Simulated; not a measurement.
# Ir6Sn5B2, a composed functional: a self-consistent calculation at fixed positions

Program: an electronic-structure code (development build), plane waves with its own PAW datasets. The cell matches entry 1510730 of the Crystallography Open Database, at 1.043 times its volume per atom.

## Input

Lengths are in Å, energies in eV and positions fractional. Keys for the starting density, mixing and convergence are left out.

```yaml
crystal:
  lattice:
    - [6.68285, 0.0, 0.0]
    - [-3.341425, 5.78752, 0.0]
    - [0.0, 0.0, 5.670945]
  atoms:
    - { symbol: Ir, position: [0.2551, 0.0, 0.2545] }
    - { symbol: Ir, position: [0.7449, 0.7449, 0.7455] }
    - { symbol: Ir, position: [0.0, 0.2551, 0.2545] }
    - { symbol: Ir, position: [0.2551, 0.0, 0.7455] }
    - { symbol: Ir, position: [0.7449, 0.7449, 0.2545] }
    - { symbol: Ir, position: [0.0, 0.2551, 0.7455] }
    - { symbol: Sn, position: [0.3333, 0.6667, 0.5] }
    - { symbol: Sn, position: [0.6667, 0.3333, 0.5] }
    - { symbol: Sn, position: [0.0, 0.5968, 0.0] }
    - { symbol: Sn, position: [0.5968, 0.0, 0.0] }
    - { symbol: Sn, position: [0.4032, 0.4032, 0.0] }
    - { symbol: B, position: [0.0, 0.0, 0.0] }
    - { symbol: B, position: [0.0, 0.0, 0.5] }
kpoints:
  mp_grid: { grid: [3, 3, 3], shift: [0.0, 0.0, 0.0] }
magnetization:
  spin_polarized: false
scf:
  occupations: { method: fermi_dirac }
  lower_state_search: "off"
hamiltonian:
  pseudopotentials: { kind: paw }
  xc: { exchange: slater, correlation: pbe }
basis:
  ecutwfc: 420
```

## Result

- Free energy: -98852.6550 eV per cell, -7604.0504 eV per atom (its zero depends on the PAW datasets)
- Energy extrapolated to zero smearing: -98852.5738 eV per cell
- Valence electrons: 178
- k-points at the start of the run: 8
- Spin: not polarised

Electrons near each atom are the smooth valence density's integral over a sphere (radii in Å: Ir 1.40, Sn 1.40, B 1.15). The spheres may overlap, only waves up to 11 Å⁻¹ are summed, and the values aren't ionic charges.

| Atom | Electrons |
|---|---|
| Ir 1 | 16.14 |
| Ir 2 | 16.14 |
| Ir 3 | 16.14 |
| Ir 4 | 16.14 |
| Ir 5 | 16.14 |
| Ir 6 | 16.14 |
| Sn 7 | 12.20 |
| Sn 8 | 12.20 |
| Sn 9 | 12.41 |
| Sn 10 | 12.41 |
| Sn 11 | 12.41 |
| B 12 | 3.14 |
| B 13 | 3.16 |

Long-wave Fourier components of the smooth valence density, as its integral over the cell times exp(-iG·r), in electrons:

| h k l | d, Å | Re | Im |
|---|---|---|---|
| 0 1 0 | 5.787 | 12.7 | 0.00 |
| 1 0 0 | 5.787 | 12.7 | 0.00 |
| 1 -1 0 | 5.787 | 12.7 | 0.00 |
| 0 0 1 | 5.671 | 9.12 | 0.00 |
| 0 1 1 | 4.051 | 2.95 | 0.00 |
| 0 1 -1 | 4.051 | 2.95 | 0.00 |
| 1 0 1 | 4.051 | 2.95 | 0.00 |
| 1 0 -1 | 4.051 | 2.95 | 0.00 |
| 1 -1 1 | 4.051 | 2.96 | 0.00 |
| 1 -1 -1 | 4.051 | 2.96 | 0.00 |
| 1 1 0 | 3.341 | -14.0 | -26.6 |
| 1 -2 0 | 3.341 | -14.0 | -26.6 |
| 2 -1 0 | 3.341 | -14.0 | 26.6 |
| 0 2 0 | 2.894 | -11.1 | 0.00 |

This state isn't known to be the ground state.
